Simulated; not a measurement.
# SeTm, PBE: a self-consistent calculation at fixed positions

Program: an electronic-structure code (development build), plane waves with its own PAW datasets. The cell is a known structure type with other elements put in, then strained and with its atoms displaced. It was generated, and needn't be a real material.

## Input

Lengths are in Å, energies in eV and positions fractional. Keys for the starting density, mixing and convergence are left out.

```yaml
crystal:
  lattice:
    - [-0.053519, 2.986027, 2.973131]
    - [3.104864, -0.109173, 3.028785]
    - [2.98393, 2.920748, 0.01176]
  atoms:
    - { symbol: Se, position: [0.9943, 0.050273, 0.975586] }
    - { symbol: Tm, position: [0.487164, 0.456549, 0.560925] }
kpoints:
  mp_grid: { grid: [5, 5, 5], shift: [0.0, 0.0, 0.0] }
magnetization:
  spin_polarized: false
scf:
  occupations: { method: fermi_dirac }
  lower_state_search: "off"
hamiltonian:
  pseudopotentials: { kind: paw }
  xc: pbe
basis:
  ecutwfc: 420
```

## Result

- Free energy: -18384.1389 eV per cell, -9192.0694 eV per atom (its zero depends on the PAW datasets)
- Energy extrapolated to zero smearing: -18383.9591 eV per cell
- Valence electrons: 39
- k-points at the start of the run: 63
- Spin: not polarised

Electrons near each atom are the smooth valence density's integral over a sphere (radii in Å: Se 1.40, Tm 1.40). The spheres may overlap, only waves up to 11 Å⁻¹ are summed, and the values aren't ionic charges.

| Atom | Electrons |
|---|---|
| Se 1 | 15.17 |
| Tm 2 | 20.92 |

Long-wave Fourier components of the smooth valence density, as the integral over the cell of the density times exp(-iG·r), in electrons:

| h k l | d, Å | Re | Im |
|---|---|---|---|
| 0 1 0 | 3.601 | -5.12 | -8.51 |
| 1 0 0 | 3.514 | -5.07 | -0.95 |
| 1 1 1 | 3.433 | -5.19 | -1.01 |
| 0 0 1 | 3.416 | -4.02 | 8.17 |
| 0 1 1 | 3.067 | 26.9 | -3.56 |
| 1 0 1 | 3.004 | 25.9 | -2.65 |
| 1 1 0 | 2.994 | 25.3 | 2.45 |
| 1 -1 0 | 2.210 | 20.6 | 0.49 |
| 1 2 1 | 2.166 | 19.8 | -0.55 |
| 0 1 -1 | 2.135 | 17.2 | 3.86 |
| 1 0 -1 | 2.120 | 19.2 | 4.57 |
| 2 1 1 | 2.106 | 20.4 | -0.11 |
| 1 1 2 | 2.087 | 19.3 | -4.67 |
| 0 2 1 | 1.886 | -4.49 | -5.17 |

This state isn't known to be the ground state. Spin polarisation was switched off, and a magnetic state may lie much lower.
